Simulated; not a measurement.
# Mn2F4Ni2Si6Y2, r2SCAN: a self-consistent calculation at fixed positions

Program: an electronic-structure code (development build), plane waves with its own PAW datasets. The cell is a stack of two films. It was generated, and needn't be a real material.

## Input

Lengths are in Å, energies in eV and positions fractional. Keys for the starting density, mixing and convergence are left out.

```yaml
crystal:
  lattice:
    - [4.531671, -0.044366, 0.075623]
    - [0.036818, -3.705388, -0.003074]
    - [0.269002, 0.013174, 16.225893]
  atoms:
    - { symbol: Mn, position: [0.707472, 0.42219, 0.183141] }
    - { symbol: Mn, position: [0.227125, 0.958561, 0.033489] }
    - { symbol: F, position: [0.039945, 0.317884, 0.268952] }
    - { symbol: F, position: [0.956138, 0.894745, 0.104432] }
    - { symbol: F, position: [0.457815, 0.401046, 0.087254] }
    - { symbol: F, position: [0.505372, 0.857282, 0.242413] }
    - { symbol: Ni, position: [0.036574, 0.490012, 0.486879] }
    - { symbol: Si, position: [0.985489, 0.070628, 0.415298] }
    - { symbol: "Y", position: [0.482212, 0.012695, 0.546828] }
    - { symbol: Si, position: [0.53463, 0.558131, 0.410476] }
    - { symbol: Si, position: [0.506162, 0.519078, 0.695225] }
    - { symbol: Ni, position: [0.521482, 0.485428, 0.833486] }
    - { symbol: Si, position: [0.991309, 0.522581, 0.624093] }
    - { symbol: "Y", position: [0.982881, 0.067384, 0.778252] }
    - { symbol: Si, position: [0.486761, 0.979476, 0.896265] }
    - { symbol: Si, position: [0.09089, 0.51488, 0.905661] }
kpoints:
  mp_grid: { grid: [4, 5, 2], shift: [0.5, 0.5, 0.0] }
magnetization:
  spin_polarized: false
scf:
  occupations: { method: fermi_dirac }
  lower_state_search: "off"
hamiltonian:
  pseudopotentials: { kind: paw }
  xc: r2scan
basis:
  ecutwfc: 500
```

## Result

- Free energy: -34286.9527 eV per cell, -2142.9345 eV per atom (its zero depends on the PAW datasets)
- Energy extrapolated to zero smearing: -34286.6889 eV per cell
- Valence electrons: 140
- k-points at the start of the run: 20
- Spin: not polarised

Electrons near each atom are the smooth valence density's integral over a sphere (radii in Å: Mn 1.40, F 0.96, Ni 1.38, Si 1.40, Y 1.40). The spheres may overlap, only waves up to 11 Å⁻¹ are summed, and the values aren't ionic charges.

| Atom | Electrons |
|---|---|
| Mn 1 | 13.97 |
| Mn 2 | 14.90 |
| F 3 | 6.62 |
| F 4 | 6.80 |
| F 5 | 6.70 |
| F 6 | 6.64 |
| Ni 7 | 18.26 |
| Si 8 | 3.51 |
| Y 9 | 8.92 |
| Si 10 | 3.06 |
| Si 11 | 3.42 |
| Ni 12 | 18.44 |
| Si 13 | 3.42 |
| Y 14 | 8.98 |
| Si 15 | 3.86 |
| Si 16 | 3.39 |

Long-wave Fourier components of the smooth valence density, as its integral over the cell times exp(-iG·r), in electrons:

| h k l | d, Å | Re | Im |
|---|---|---|---|
| 0 0 1 | 16.219 | 9.93 | -3.99 |
| 0 0 2 | 8.110 | 4.88 | -5.24 |
| 0 0 3 | 5.406 | -42.2 | -7.63 |
| 1 0 0 | 4.529 | -2.40 | -3.80 |
| 1 0 1 | 4.400 | -11.5 | -11.4 |
| 1 0 -1 | 4.325 | -22.0 | 4.88 |
| 0 0 4 | 4.055 | 17.6 | -18.5 |
| 1 0 2 | 4.011 | 17.7 | -25.8 |
| 1 0 -2 | 3.899 | 11.5 | -20.6 |
| 0 1 0 | 3.705 | -18.8 | -7.77 |
| 0 1 -1 | 3.614 | 12.0 | 3.28 |
| 0 1 1 | 3.610 | 9.51 | 0.73 |
| 1 0 3 | 3.530 | -0.26 | -32.1 |
| 1 0 -3 | 3.416 | 13.2 | -4.87 |

This state isn't known to be the ground state.
